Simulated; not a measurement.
# Os4La2, PBE: a self-consistent calculation at fixed positions

Program: an electronic-structure code (development build), plane waves with its own PAW datasets. The cell is a known structure type with other elements put in, then strained and with its atoms displaced. It was generated, and needn't be a real material.

## Input

Lengths are in Å, energies in eV and positions fractional. Keys for the starting density, mixing and convergence are left out.

```yaml
crystal:
  lattice:
    - [0.046774, 3.902091, 3.947726]
    - [4.098016, -0.03922, 4.03372]
    - [3.901227, 3.791296, 0.15757]
  atoms:
    - { symbol: Os, position: [0.621503, 0.616423, 0.638172] }
    - { symbol: Os, position: [0.13046, 0.600033, 0.630971] }
    - { symbol: Os, position: [0.635431, 0.643983, 0.136721] }
    - { symbol: Os, position: [0.630346, 0.109056, 0.625659] }
    - { symbol: La, position: [0.001609, 0.001348, 0.99298] }
    - { symbol: La, position: [0.232084, 0.24159, 0.254132] }
kpoints:
  mp_grid: { grid: [4, 4, 4], shift: [0.5, 0.5, 0.0] }
magnetization:
  spin_polarized: false
scf:
  occupations: { method: fermi_dirac }
  lower_state_search: "off"
hamiltonian:
  pseudopotentials: { kind: paw }
  xc: pbe
basis:
  ecutwfc: 420
```

## Result

- Free energy: -58038.2728 eV per cell, -9673.0455 eV per atom (its zero depends on the PAW datasets)
- Energy extrapolated to zero smearing: -58038.1493 eV per cell
- Valence electrons: 86
- k-points at the start of the run: 32
- Spin: not polarised

Electrons near each atom are the smooth valence density's integral over a sphere (radii in Å: Os 1.40, La 1.40). The spheres may overlap, only waves up to 11 Å⁻¹ are summed, and the values aren't ionic charges.

| Atom | Electrons |
|---|---|
| Os 1 | 14.81 |
| Os 2 | 14.82 |
| Os 3 | 14.86 |
| Os 4 | 14.81 |
| La 5 | 8.38 |
| La 6 | 8.39 |

Long-wave Fourier components of the smooth valence density, as its integral over the cell times exp(-iG·r), in electrons:

| h k l | d, Å | Re | Im |
|---|---|---|---|
| 0 1 0 | 4.643 | -10.1 | 10.5 |
| 1 1 1 | 4.583 | -12.2 | -9.28 |
| 1 0 0 | 4.514 | -9.42 | 10.9 |
| 0 0 1 | 4.345 | -10.2 | 11.2 |
| 0 1 1 | 3.968 | 2.13 | -0.13 |
| 1 1 0 | 3.906 | -3.29 | -0.93 |
| 1 0 1 | 3.864 | 1.28 | -0.45 |
| 1 2 1 | 2.874 | 6.47 | -2.17 |
| 1 -1 0 | 2.824 | 7.23 | 3.18 |
| 2 1 1 | 2.775 | 6.22 | -2.03 |
| 0 1 -1 | 2.720 | 6.27 | 2.23 |
| 1 1 2 | 2.716 | 6.92 | 4.82 |
| 1 0 -1 | 2.701 | 6.32 | 0.77 |
| 0 2 1 | 2.448 | 8.42 | 16.7 |

This state isn't known to be the ground state.
